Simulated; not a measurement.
# GdGa2, PBE: a self-consistent calculation at fixed positions

Program: an electronic-structure code (development build), plane waves with its own PAW datasets. The cell is strained, with displaced atoms. It was generated, and needn't be a real material.

## Input

Lengths are in Å, energies in eV and positions fractional. Keys for the starting density, mixing and convergence are left out.

```yaml
crystal:
  lattice:
    - [4.292537, -0.023499, -0.001824]
    - [-2.166619, 3.697309, 0.007739]
    - [-0.001787, 0.007722, 4.124976]
  atoms:
    - { symbol: Gd, position: [0.013987, 0.01688, 0.987179] }
    - { symbol: Ga, position: [0.297318, 0.626156, 0.518269] }
    - { symbol: Ga, position: [0.650007, 0.299207, 0.537768] }
kpoints:
  mp_grid: { grid: [5, 5, 5], shift: [0.0, 0.5, 0.0] }
magnetization:
  spin_polarized: false
scf:
  occupations: { method: fermi_dirac }
  lower_state_search: "off"
hamiltonian:
  pseudopotentials: { kind: paw }
  xc: pbe
basis:
  ecutwfc: 420
```

## Result

- Free energy: -16892.9548 eV per cell, -5630.9849 eV per atom (its zero depends on the PAW datasets)
- Energy extrapolated to zero smearing: -16892.5159 eV per cell
- Valence electrons: 44
- k-points at the start of the run: 63
- Spin: not polarised

Electrons near each atom are the smooth valence density's integral over a sphere (radii in Å: Gd 1.40, Ga 1.40). The spheres may overlap, only waves up to 11 Å⁻¹ are summed, and the values aren't ionic charges.

| Atom | Electrons |
|---|---|
| Gd 1 | 15.83 |
| Ga 2 | 12.27 |
| Ga 3 | 12.27 |

Long-wave Fourier components of the smooth valence density, as its integral over the cell times exp(-iG·r), in electrons:

| h k l | d, Å | Re | Im |
|---|---|---|---|
| 0 0 1 | 4.125 | -7.60 | 4.77 |
| 1 -1 0 | 3.727 | 1.49 | 0.98 |
| 1 0 0 | 3.692 | 3.31 | -2.58 |
| 0 1 0 | 3.685 | 2.01 | -3.75 |
| 1 -1 -1 | 2.769 | 18.1 | 0.28 |
| 1 -1 1 | 2.762 | 19.5 | -1.51 |
| 0 1 1 | 2.753 | 19.5 | 0.34 |
| 1 0 1 | 2.752 | 16.5 | -0.14 |
| 1 0 -1 | 2.749 | 17.7 | 1.28 |
| 0 1 -1 | 2.743 | 16.8 | 1.41 |
| 2 -1 0 | 2.146 | 21.7 | 0.88 |
| 1 -2 0 | 2.143 | 21.1 | -3.42 |
| 1 1 0 | 2.122 | 20.3 | 4.18 |
| 0 0 2 | 2.062 | 20.0 | -3.73 |

This state isn't known to be the ground state.
